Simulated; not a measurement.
# Ir, a composed functional: a self-consistent calculation at fixed positions

Program: an electronic-structure code (development build), plane waves with its own PAW datasets. The cell matches entry 9008470 of the Crystallography Open Database, at 0.982 times its volume per atom.

## Input

Lengths are in Å, energies in eV and positions fractional. Keys for the starting density, mixing and convergence are left out.

```yaml
crystal:
  lattice:
    - [0.0, 1.90798628, 1.90798628]
    - [1.90798628, 0.0, 1.90798628]
    - [1.90798628, 1.90798628, 0.0]
  atoms:
    - { symbol: Ir, position: [0.0, 0.0, 0.0] }
kpoints:
  mp_grid: { grid: [8, 8, 8], shift: [0.0, 0.0, 0.0] }
magnetization:
  spin_polarized: false
scf:
  occupations: { method: fermi_dirac, width: 0.0183 }
  lower_state_search: "off"
hamiltonian:
  pseudopotentials: { kind: paw }
  xc: { exchange: r2scan, correlation: pbe }
basis:
  ecutwfc: 500
```

## Result

- Free energy: -11946.6647 eV per cell, -11946.6647 eV per atom (its zero depends on the PAW datasets)
- Energy extrapolated to zero smearing: -11946.6641 eV per cell
- Valence electrons: 17
- k-points at the start of the run: 29
- Spin: not polarised

Electrons near each atom are the smooth valence density's integral over a sphere (radii in Å: Ir 1.40). The spheres may overlap, only waves up to 11 Å⁻¹ are summed, and the values aren't ionic charges.

| Atom | Electrons |
|---|---|
| Ir 1 | 16.29 |

Long-wave Fourier components of the smooth valence density, as its integral over the cell times exp(-iG·r), in electrons:

| h k l | d, Å | Re | Im |
|---|---|---|---|
| 0 1 0 | 2.203 | 6.69 | 0.00 |
| 1 0 0 | 2.203 | 6.69 | 0.00 |
| 1 1 1 | 2.203 | 6.69 | 0.00 |
| 0 0 1 | 2.203 | 6.69 | 0.00 |
| 1 1 0 | 1.908 | 5.21 | 0.00 |
| 0 1 1 | 1.908 | 5.21 | 0.00 |
| 1 0 1 | 1.908 | 5.21 | 0.00 |
| 0 1 -1 | 1.349 | 2.03 | 0.00 |
| 1 0 -1 | 1.349 | 2.03 | 0.00 |
| 1 2 1 | 1.349 | 2.03 | 0.00 |
| 1 -1 0 | 1.349 | 2.03 | 0.00 |
| 2 1 1 | 1.349 | 2.03 | 0.00 |
| 1 1 2 | 1.349 | 2.03 | 0.00 |
| 0 2 1 | 1.151 | 0.98 | 0.00 |

This state isn't known to be the ground state.
